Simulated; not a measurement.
# S5Ag2Na5, PBE: a self-consistent calculation at fixed positions

Program: an electronic-structure code (development build), plane waves with its own PAW datasets. The cell is a known structure type with other elements put in, at an estimated volume. It was generated, and needn't be a real material.

## Input

Lengths are in Å, energies in eV and positions fractional. Keys for the starting density, mixing and convergence are left out.

```yaml
crystal:
  lattice:
    - [0.0, 0.0, 6.435858]
    - [4.732249, -4.732249, 3.217929]
    - [4.732249, 4.732249, -3.217929]
  atoms:
    - { symbol: S, position: [0.0, 0.3101, 0.3101] }
    - { symbol: S, position: [0.3101, 0.6899, 0.3101] }
    - { symbol: S, position: [0.0, 0.6899, 0.6899] }
    - { symbol: S, position: [0.6899, 0.3101, 0.6899] }
    - { symbol: Ag, position: [0.733, 0.5, 0.5] }
    - { symbol: Ag, position: [0.233, 0.5, 0.5] }
    - { symbol: S, position: [0.506, 0.0, 0.0] }
    - { symbol: Na, position: [0.971, 0.0, 0.0] }
    - { symbol: Na, position: [0.5203, 0.0, 0.4166] }
    - { symbol: Na, position: [0.5203, 0.5834, 0.0] }
    - { symbol: Na, position: [0.1037, 0.0, 0.5834] }
    - { symbol: Na, position: [0.1037, 0.4166, 0.0] }
kpoints:
  mp_grid: { grid: [4, 3, 3], shift: [0.0, 0.0, 0.0] }
magnetization:
  spin_polarized: false
scf:
  occupations: { method: fermi_dirac }
  lower_state_search: "off"
hamiltonian:
  pseudopotentials: { kind: paw }
  xc: pbe
basis:
  ecutwfc: 420
```

## Result

- Free energy: -27129.7806 eV per cell, -2260.8150 eV per atom (its zero depends on the PAW datasets)
- Energy extrapolated to zero smearing: -27129.6145 eV per cell
- Valence electrons: 113
- k-points at the start of the run: 14
- Spin: not polarised

Electrons near each atom are the smooth valence density's integral over a sphere (radii in Å: S 1.32, Ag 1.40, Na 1.40). The spheres may overlap, only waves up to 11 Å⁻¹ are summed, and the values aren't ionic charges.

| Atom | Electrons |
|---|---|
| S 1 | 5.32 |
| S 2 | 5.32 |
| S 3 | 5.32 |
| S 4 | 5.32 |
| Ag 5 | 18.26 |
| Ag 6 | 18.26 |
| S 7 | 5.09 |
| Na 8 | 8.22 |
| Na 9 | 8.21 |
| Na 10 | 8.21 |
| Na 11 | 8.21 |
| Na 12 | 8.21 |

Long-wave Fourier components of the smooth valence density, as its integral over the cell times exp(-iG·r), in electrons:

| h k l | d, Å | Re | Im |
|---|---|---|---|
| 0 0 1 | 6.692 | -26.4 | 0.00 |
| 0 1 0 | 6.692 | -26.4 | 0.00 |
| 1 0 0 | 5.322 | 5.78 | -5.93 |
| 1 0 -1 | 5.322 | 5.78 | -5.93 |
| 1 1 0 | 5.322 | 5.78 | -5.93 |
| 1 1 -1 | 5.322 | 5.78 | -5.93 |
| 0 1 1 | 4.732 | 19.7 | 0.00 |
| 0 1 -1 | 4.732 | 19.7 | 0.00 |
| 1 0 1 | 3.536 | -1.49 | 7.26 |
| 1 0 -2 | 3.536 | -1.49 | 7.26 |
| 1 1 1 | 3.536 | -1.49 | 7.26 |
| 1 1 -2 | 3.536 | -1.49 | 7.26 |
| 1 2 0 | 3.536 | -1.49 | 7.26 |
| 1 2 -1 | 3.536 | -1.49 | 7.26 |

This state isn't known to be the ground state.
